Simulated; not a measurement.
# Nb3Mn3Ge3, HSE06: a self-consistent calculation at fixed positions

Program: an electronic-structure code (development build), plane waves with its own PAW datasets. The cell is strained, with displaced atoms. It was generated, and needn't be a real material.

## Input

Lengths are in Å, energies in eV and positions fractional. Keys for the starting density, mixing and convergence are left out.

```yaml
crystal:
  lattice:
    - [6.42333, -0.084017, 0.015845]
    - [-3.284426, 5.623589, 0.028512]
    - [0.008797, 0.023358, 3.591895]
  atoms:
    - { symbol: Nb, position: [0.558084, 0.978878, 0.512301] }
    - { symbol: Nb, position: [0.425195, 0.37928, 0.520047] }
    - { symbol: Nb, position: [0.022959, 0.584321, 0.476478] }
    - { symbol: Mn, position: [0.245304, 0.009303, 0.024129] }
    - { symbol: Mn, position: [0.774036, 0.763011, 0.048171] }
    - { symbol: Mn, position: [0.995665, 0.257464, 0.980579] }
    - { symbol: Ge, position: [0.36316, 0.678407, 0.011348] }
    - { symbol: Ge, position: [0.693877, 0.336352, 0.962964] }
    - { symbol: Ge, position: [0.000218, 0.98754, 0.47665] }
kpoints:
  mp_grid: { grid: [2, 2, 4], shift: [0, 0, 0] }
magnetization:
  spin_polarized: false
scf:
  occupations: { method: fermi_dirac }
hamiltonian:
  pseudopotentials: { kind: paw }
  xc: hse06
basis:
  ecutwfc: 420
```

## Result

The hybrid ran on the mesh above. Its free energy and density were then corrected to a 3×3×5 mesh, by adding the change that a PBE run showed between the two meshes.

- Free energy: -38240.3531 eV per cell, -4248.9281 eV per atom (its zero depends on the PAW datasets)
- Valence electrons: 126
- k-points at the start of the run: 12
- Spin: not polarised

Electrons near each atom are the smooth valence density's integral over a sphere (radii in Å: Nb 1.40, Mn 1.40, Ge 1.40). The spheres may overlap, only waves up to 11 Å⁻¹ are summed, and the values aren't ionic charges.

| Atom | Electrons |
|---|---|
| Nb 1 | 11.45 |
| Nb 2 | 11.34 |
| Nb 3 | 11.45 |
| Mn 4 | 15.11 |
| Mn 5 | 15.10 |
| Mn 6 | 14.99 |
| Ge 7 | 13.70 |
| Ge 8 | 13.77 |
| Ge 9 | 13.90 |

Long-wave Fourier components of the smooth valence density, as its integral over the cell times exp(-iG·r), in electrons:

| h k l | d, Å | Re | Im |
|---|---|---|---|
| 1 -1 0 | 5.630 | 4.25 | -2.16 |
| 0 1 0 | 5.580 | 8.12 | 0.18 |
| 1 0 0 | 5.504 | 6.99 | -0.08 |
| 0 0 1 | 3.592 | 20.4 | -3.25 |
| 1 -2 0 | 3.256 | 16.0 | -9.98 |
| 2 -1 0 | 3.211 | 10.2 | 4.65 |
| 1 1 0 | 3.183 | 8.18 | -10.0 |
| 0 1 1 | 3.038 | 4.06 | -4.30 |
| 1 -1 -1 | 3.031 | -2.29 | 7.58 |
| 1 -1 1 | 3.025 | -4.73 | -1.79 |
| 1 0 1 | 3.023 | -2.38 | -0.30 |
| 0 1 -1 | 3.002 | -12.1 | 2.62 |
| 1 0 -1 | 2.993 | -0.18 | 6.22 |
| 2 -2 0 | 2.815 | 4.03 | -8.26 |

This state isn't known to be the ground state.
